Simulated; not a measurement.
# Ti4Pr4Ge4, r2SCAN: a self-consistent calculation at fixed positions

Program: an electronic-structure code (development build), plane waves with its own PAW datasets. The cell matches entry 1526895 of the Crystallography Open Database, at 1.017 times its volume per atom.

## Input

Lengths are in Å, energies in eV and positions fractional. Keys for the starting density, mixing and convergence are left out.

```yaml
crystal:
  lattice:
    - [8.27953236, 0.0, 0.0]
    - [0.0, 4.13976618, 0.0]
    - [0.0, 0.0, 7.91553057]
  atoms:
    - { symbol: Ti, position: [0.375, 0.25, 0.0], spin: 1.0 }
    - { symbol: Ti, position: [0.875, 0.25, 0.0], spin: 1.0 }
    - { symbol: Ti, position: [0.125, 0.75, 0.0], spin: 1.0 }
    - { symbol: Ti, position: [0.625, 0.75, 0.0], spin: 1.0 }
    - { symbol: Pr, position: [0.125, 0.25, 0.65], spin: 2.0 }
    - { symbol: Pr, position: [0.625, 0.25, 0.65], spin: 2.0 }
    - { symbol: Pr, position: [0.375, 0.75, 0.35], spin: 2.0 }
    - { symbol: Pr, position: [0.875, 0.75, 0.35], spin: 2.0 }
    - { symbol: Ge, position: [0.125, 0.25, 0.222] }
    - { symbol: Ge, position: [0.625, 0.25, 0.222] }
    - { symbol: Ge, position: [0.375, 0.75, 0.778] }
    - { symbol: Ge, position: [0.875, 0.75, 0.778] }
kpoints:
  mp_grid: { grid: [2, 4, 3], shift: [0.0, 0.0, 0.0] }
magnetization:
  spin_polarized: true
scf:
  occupations: { method: fermi_dirac }
hamiltonian:
  pseudopotentials: { kind: paw }
  xc: r2scan
basis:
  ecutwfc: 500
```

## Result

- Free energy: -55032.8771 eV per cell, -4586.0731 eV per atom (its zero depends on the PAW datasets)
- Energy extrapolated to zero smearing: -55032.6617 eV per cell
- Valence electrons: 156
- k-points at the start of the run: 12
- Spin: collinear
- Total spin moment of the cell: about 17.6 μB

Electrons near each atom are the smooth valence density's integral over a sphere (radii in Å: Ti 1.40, Pr 1.40, Ge 1.40). The spheres may overlap, only waves up to 11 Å⁻¹ are summed, and the values aren't ionic charges. The spin moments are the program's own, from other spheres that don't overlap.

| Atom | Electrons | Spin moment, μB |
|---|---|---|
| Ti 1 | 10.90 | 1.04 |
| Ti 2 | 10.90 | 1.04 |
| Ti 3 | 10.90 | 1.04 |
| Ti 4 | 10.90 | 1.04 |
| Pr 5 | 10.49 | 2.42 |
| Pr 6 | 10.49 | 2.42 |
| Pr 7 | 10.49 | 2.42 |
| Pr 8 | 10.49 | 2.42 |
| Ge 9 | 13.20 | -0.09 |
| Ge 10 | 13.20 | -0.09 |
| Ge 11 | 13.20 | -0.09 |
| Ge 12 | 13.20 | -0.09 |

Long-wave Fourier components of the smooth valence density, as its integral over the cell times exp(-iG·r), in electrons:

| h k l | d, Å | Re | Im |
|---|---|---|---|
| 0 0 1 | 7.915 | 26.8 | 0.00 |
| 0 0 2 | 3.958 | -16.8 | 0.00 |
| 0 1 1 | 3.668 | -19.4 | 0.00 |
| 0 1 -1 | 3.668 | 19.4 | 0.00 |
| 2 0 1 | 3.668 | -19.4 | 0.00 |
| 2 0 -1 | 3.668 | 19.4 | 0.00 |
| 2 1 0 | 2.927 | -31.6 | 0.00 |
| 2 -1 0 | 2.927 | 31.6 | 0.00 |
| 0 1 2 | 2.861 | -32.9 | 0.00 |
| 0 1 -2 | 2.861 | 32.9 | 0.00 |
| 2 0 2 | 2.861 | -32.9 | 0.00 |
| 2 0 -2 | 2.861 | 32.9 | 0.00 |
| 2 1 1 | 2.745 | 32.1 | 0.00 |
| 2 1 -1 | 2.745 | 32.1 | 0.00 |

This state isn't known to be the ground state. An open f shell has many self-consistent states, and a run often ends in a higher one.
